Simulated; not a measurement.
# Cs2Te2Ag10S4, r2SCAN: a self-consistent calculation at fixed positions

Program: an electronic-structure code (development build), plane waves with its own PAW datasets. The cell is disordered. It was generated, and needn't be a real material.

## Input

Lengths are in Å, energies in eV and positions fractional. Keys for the starting density, mixing and convergence are left out.

```yaml
crystal:
  lattice:
    - [7.111729, -0.394946, -0.094717]
    - [0.411274, 8.317352, -0.59333]
    - [0.317408, 0.053596, 7.151754]
  atoms:
    - { symbol: Cs, position: [0.39107, 0.959358, 0.757783] }
    - { symbol: Cs, position: [0.58898, 0.61551, 0.421834] }
    - { symbol: Te, position: [0.824683, 0.319955, 0.609712] }
    - { symbol: Te, position: [0.367852, 0.240559, 0.095716] }
    - { symbol: Ag, position: [0.520078, 0.956996, 0.20575] }
    - { symbol: Ag, position: [0.210631, 0.532909, 0.155443] }
    - { symbol: Ag, position: [0.025646, 0.184024, 0.940215] }
    - { symbol: Ag, position: [0.716862, 0.366422, 0.060391] }
    - { symbol: Ag, position: [0.998471, 0.766826, 0.595888] }
    - { symbol: Ag, position: [0.500725, 0.227877, 0.445101] }
    - { symbol: Ag, position: [0.964683, 0.789209, 0.210067] }
    - { symbol: Ag, position: [0.968578, 0.544742, 0.862698] }
    - { symbol: Ag, position: [0.180006, 0.418113, 0.515189] }
    - { symbol: Ag, position: [0.159613, 0.080178, 0.356975] }
    - { symbol: S, position: [0.778286, 0.80609, 0.91239] }
    - { symbol: S, position: [0.830722, 0.164923, 0.276846] }
    - { symbol: S, position: [0.768628, 0.95873, 0.462694] }
    - { symbol: S, position: [0.517596, 0.413501, 0.78087] }
kpoints:
  mp_grid: { grid: [3, 2, 3], shift: [0.5, 0.0, 0.5] }
magnetization:
  spin_polarized: false
scf:
  occupations: { method: gaussian, width: 0.0403 }
  lower_state_search: "off"
hamiltonian:
  pseudopotentials: { kind: paw }
  xc: r2scan
basis:
  ecutwfc: 500
```

## Result

- Free energy: -105019.9905 eV per cell, -5834.4439 eV per atom (its zero depends on the PAW datasets)
- Energy extrapolated to zero smearing: -105019.9893 eV per cell
- Valence electrons: 264
- k-points at the start of the run: 10
- Spin: not polarised

Electrons near each atom are the smooth valence density's integral over a sphere (radii in Å: Cs 1.40, Te 1.40, Ag 1.40, S 1.32). The spheres may overlap, only waves up to 11 Å⁻¹ are summed, and the values aren't ionic charges.

| Atom | Electrons |
|---|---|
| Cs 1 | 6.73 |
| Cs 2 | 6.75 |
| Te 3 | 14.19 |
| Te 4 | 14.28 |
| Ag 5 | 18.04 |
| Ag 6 | 18.04 |
| Ag 7 | 17.97 |
| Ag 8 | 18.17 |
| Ag 9 | 18.01 |
| Ag 10 | 18.20 |
| Ag 11 | 18.04 |
| Ag 12 | 18.10 |
| Ag 13 | 18.01 |
| Ag 14 | 18.07 |
| S 15 | 5.23 |
| S 16 | 5.46 |
| S 17 | 5.43 |
| S 18 | 5.29 |

Long-wave Fourier components of the smooth valence density, as its integral over the cell times exp(-iG·r), in electrons:

| h k l | d, Å | Re | Im |
|---|---|---|---|
| 0 1 0 | 8.333 | -12.0 | -38.2 |
| 0 0 1 | 7.142 | -1.93 | -36.8 |
| 1 0 0 | 7.120 | 35.9 | -6.60 |
| 0 1 -1 | 5.595 | -7.93 | 23.5 |
| 1 -1 0 | 5.422 | -11.0 | -29.1 |
| 1 1 0 | 5.404 | -27.7 | 30.0 |
| 0 1 1 | 5.266 | -14.4 | -29.0 |
| 1 0 1 | 5.121 | -13.4 | 34.0 |
| 1 0 -1 | 4.968 | 23.0 | -15.2 |
| 1 -1 1 | 4.456 | -10.1 | -6.82 |
| 1 1 -1 | 4.345 | -24.2 | -22.3 |
| 1 1 1 | 4.275 | 18.1 | -15.3 |
| 1 -1 -1 | 4.193 | -9.40 | 17.9 |
| 0 2 0 | 4.166 | -13.0 | 13.7 |

This state isn't known to be the ground state.
